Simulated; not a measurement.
# Pd10In6, a composed functional: a self-consistent calculation at fixed positions

Program: an electronic-structure code (development build), plane waves with its own PAW datasets. The cell is strained, with displaced atoms. It was generated, and needn't be a real material.

## Input

Lengths are in Å, energies in eV and positions fractional. Keys for the starting density, mixing and convergence are left out.

```yaml
crystal:
  lattice:
    - [11.417517, 0.008282, 0.226954]
    - [0.004209, 5.571688, 0.005264]
    - [0.087301, 0.003984, 4.363834]
  atoms:
    - { symbol: Pd, position: [0.226628, 0.073014, 0.002245] }
    - { symbol: Pd, position: [0.772413, 0.906936, 0.995649] }
    - { symbol: Pd, position: [0.725671, 0.415475, 0.993694] }
    - { symbol: Pd, position: [0.271424, 0.590529, 0.989522] }
    - { symbol: In, position: [0.151448, 0.345719, 0.493403] }
    - { symbol: In, position: [0.851316, 0.658059, 0.508539] }
    - { symbol: In, position: [0.651061, 0.164214, 0.5045] }
    - { symbol: In, position: [0.353284, 0.841367, 0.503161] }
    - { symbol: Pd, position: [0.003298, 0.504151, 0.005785] }
    - { symbol: Pd, position: [0.505216, 0.991725, 0.990281] }
    - { symbol: Pd, position: [0.391101, 0.322785, 0.51015] }
    - { symbol: Pd, position: [0.605821, 0.682644, 0.494989] }
    - { symbol: Pd, position: [0.891567, 0.175376, 0.50204] }
    - { symbol: Pd, position: [0.111062, 0.821648, 0.489565] }
    - { symbol: In, position: [0.9974, 0.990648, 0.019464] }
    - { symbol: In, position: [0.499512, 0.498323, 0.006183] }
kpoints:
  mp_grid: { grid: [2, 3, 4], shift: [0.0, 0.5, 0.5] }
magnetization:
  spin_polarized: false
scf:
  occupations: { method: fermi_dirac }
  lower_state_search: "off"
hamiltonian:
  pseudopotentials: { kind: paw }
  xc:
    exchange: { pbe: { weight: 1.0, kappa: 1.187, mu: 0.1973 } }
    correlation: pbesol
basis:
  ecutwfc: 420
```

## Result

- Free energy: -103254.9435 eV per cell, -6453.4340 eV per atom (its zero depends on the PAW datasets)
- Energy extrapolated to zero smearing: -103254.8400 eV per cell
- Valence electrons: 258
- k-points at the start of the run: 12
- Spin: not polarised

Electrons near each atom are the smooth valence density's integral over a sphere (radii in Å: Pd 1.40, In 1.40). The spheres may overlap, only waves up to 11 Å⁻¹ are summed, and the values aren't ionic charges.

| Atom | Electrons |
|---|---|
| Pd 1 | 17.31 |
| Pd 2 | 17.33 |
| Pd 3 | 17.33 |
| Pd 4 | 17.33 |
| In 5 | 11.55 |
| In 6 | 11.56 |
| In 7 | 11.56 |
| In 8 | 11.56 |
| Pd 9 | 17.22 |
| Pd 10 | 17.23 |
| Pd 11 | 17.32 |
| Pd 12 | 17.33 |
| Pd 13 | 17.32 |
| Pd 14 | 17.34 |
| In 15 | 11.73 |
| In 16 | 11.72 |

Long-wave Fourier components of the smooth valence density, as its integral over the cell times exp(-iG·r), in electrons:

| h k l | d, Å | Re | Im |
|---|---|---|---|
| 1 0 0 | 11.411 | -0.47 | -0.07 |
| 2 0 0 | 5.705 | -7.56 | -1.68 |
| 0 1 0 | 5.572 | 0.32 | 4.28 |
| 1 1 0 | 5.010 | 6.22 | 0.68 |
| 1 -1 0 | 5.004 | 3.98 | 0.02 |
| 0 0 1 | 4.361 | 9.64 | 0.81 |
| 1 0 1 | 4.129 | -0.55 | -2.89 |
| 1 0 -1 | 4.021 | 1.23 | 4.03 |
| 2 1 0 | 3.989 | 11.2 | 0.57 |
| 2 -1 0 | 3.983 | -11.8 | -0.17 |
| 3 0 0 | 3.804 | -1.21 | 1.48 |
| 2 0 1 | 3.534 | -10.4 | -4.69 |
| 0 1 1 | 3.437 | 1.21 | 2.18 |
| 0 1 -1 | 3.431 | -0.67 | 3.77 |

This state isn't known to be the ground state.
